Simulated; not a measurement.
# Yb2Co2Sn2, PBE: a self-consistent calculation at fixed positions

Program: an electronic-structure code (development build), plane waves with its own PAW datasets. The cell is a known structure type with other elements put in, then strained and with its atoms displaced. It was generated, and needn't be a real material.

## Input

Lengths are in Å, energies in eV and positions fractional. Keys for the starting density, mixing and convergence are left out.

```yaml
crystal:
  lattice:
    - [2.314817, 3.801969, 0.03542]
    - [-2.136855, 3.699222, -0.004693]
    - [0.064505, 0.028527, 7.235408]
  atoms:
    - { symbol: Yb, position: [0.003476, 0.996963, 0.246806] }
    - { symbol: Yb, position: [0.015578, 0.000662, 0.745556] }
    - { symbol: Co, position: [0.333224, 0.329623, 0.057872] }
    - { symbol: Co, position: [0.652452, 0.674395, 0.554577] }
    - { symbol: Sn, position: [0.33496, 0.352758, 0.478152] }
    - { symbol: Sn, position: [0.668037, 0.670792, 0.973877] }
kpoints:
  mp_grid: { grid: [5, 5, 3], shift: [0.0, 0.5, 0.0] }
magnetization:
  spin_polarized: false
scf:
  occupations: { method: fermi_dirac }
  lower_state_search: "off"
hamiltonian:
  pseudopotentials: { kind: paw }
  xc: pbe
basis:
  ecutwfc: 420
```

## Result

- Free energy: -49892.1069 eV per cell, -8315.3512 eV per atom (its zero depends on the PAW datasets)
- Energy extrapolated to zero smearing: -49891.9129 eV per cell
- Valence electrons: 110
- k-points at the start of the run: 38
- Spin: not polarised

Electrons near each atom are the smooth valence density's integral over a sphere (radii in Å: Yb 1.40, Co 1.39, Sn 1.40). The spheres may overlap, only waves up to 11 Å⁻¹ are summed, and the values aren't ionic charges.

| Atom | Electrons |
|---|---|
| Yb 1 | 22.10 |
| Yb 2 | 22.11 |
| Co 3 | 16.63 |
| Co 4 | 16.66 |
| Sn 5 | 12.53 |
| Sn 6 | 12.52 |

Long-wave Fourier components of the smooth valence density, as its integral over the cell times exp(-iG·r), in electrons:

| h k l | d, Å | Re | Im |
|---|---|---|---|
| 0 0 1 | 7.234 | -0.34 | 0.02 |
| 1 0 0 | 3.906 | 12.3 | -2.85 |
| 0 1 0 | 3.749 | 13.3 | 1.22 |
| 1 1 0 | 3.748 | 14.2 | -1.65 |
| 0 0 2 | 3.617 | 2.77 | -14.0 |
| 1 0 1 | 3.465 | -7.89 | -6.02 |
| 1 0 -1 | 3.409 | 9.91 | -5.26 |
| 0 1 -1 | 3.344 | 10.8 | -7.54 |
| 1 1 1 | 3.338 | 10.0 | 6.15 |
| 1 1 -1 | 3.317 | -14.2 | 6.17 |
| 0 1 1 | 3.313 | -9.21 | -7.04 |
| 1 0 2 | 2.680 | -48.3 | 6.23 |
| 1 0 -2 | 2.629 | -45.3 | -3.00 |
| 0 1 -2 | 2.618 | -45.0 | -2.78 |

This state isn't known to be the ground state.
